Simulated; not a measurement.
# Se2Na4, PBE: a self-consistent calculation at fixed positions

Program: an electronic-structure code (development build), plane waves with its own PAW datasets. The cell is a known structure type with other elements put in, at an estimated volume. It was generated, and needn't be a real material.

## Input

Lengths are in Å, energies in eV and positions fractional. Keys for the starting density, mixing and convergence are left out.

```yaml
crystal:
  lattice:
    - [0.0, 0.0, 5.773151]
    - [3.87717, -3.87717, 2.886576]
    - [3.87717, 3.87717, -2.886576]
  atoms:
    - { symbol: Se, position: [0.25, 0.0, 0.0] }
    - { symbol: Se, position: [0.75, 0.0, 0.0] }
    - { symbol: Na, position: [0.658, 0.5, 0.816] }
    - { symbol: Na, position: [0.158, 0.184, 0.5] }
    - { symbol: Na, position: [0.342, 0.5, 0.184] }
    - { symbol: Na, position: [0.842, 0.816, 0.5] }
kpoints:
  mp_grid: { grid: [4, 4, 4], shift: [0.0, 0.0, 0.0] }
magnetization:
  spin_polarized: false
scf:
  occupations: { method: fermi_dirac }
  lower_state_search: "off"
hamiltonian:
  pseudopotentials: { kind: paw }
  xc: pbe
basis:
  ecutwfc: 420
```

## Result

- Free energy: -16887.3163 eV per cell, -2814.5527 eV per atom (its zero depends on the PAW datasets)
- Energy extrapolated to zero smearing: -16887.2891 eV per cell
- Valence electrons: 68
- k-points at the start of the run: 13
- Spin: not polarised

Electrons near each atom are the smooth valence density's integral over a sphere (radii in Å: Se 1.40, Na 1.40). The spheres may overlap, only waves up to 11 Å⁻¹ are summed, and the values aren't ionic charges.

| Atom | Electrons |
|---|---|
| Se 1 | 14.83 |
| Se 2 | 14.83 |
| Na 3 | 8.22 |
| Na 4 | 8.22 |
| Na 5 | 8.22 |
| Na 6 | 8.22 |

Long-wave Fourier components of the smooth valence density, as its integral over the cell times exp(-iG·r), in electrons:

| h k l | d, Å | Re | Im |
|---|---|---|---|
| 0 0 1 | 5.483 | 18.8 | 0.00 |
| 0 1 0 | 5.483 | 18.8 | 0.00 |
| 0 1 1 | 3.877 | 13.4 | 0.00 |
| 0 1 -1 | 3.877 | 13.4 | 0.00 |
| 1 1 -2 | 2.973 | -20.3 | 0.00 |
| 1 2 -1 | 2.973 | 20.3 | 0.00 |
| 1 0 1 | 2.973 | -20.3 | 0.00 |
| 1 0 -2 | 2.973 | 20.3 | 0.00 |
| 1 1 1 | 2.973 | 20.3 | 0.00 |
| 1 2 0 | 2.973 | -20.3 | 0.00 |
| 1 -1 0 | 2.973 | 20.3 | 0.00 |
| 1 -1 -1 | 2.973 | -20.3 | 0.00 |
| 2 1 -1 | 2.887 | 4.65 | 0.00 |
| 0 0 2 | 2.742 | 24.2 | 0.00 |

This state isn't known to be the ground state.
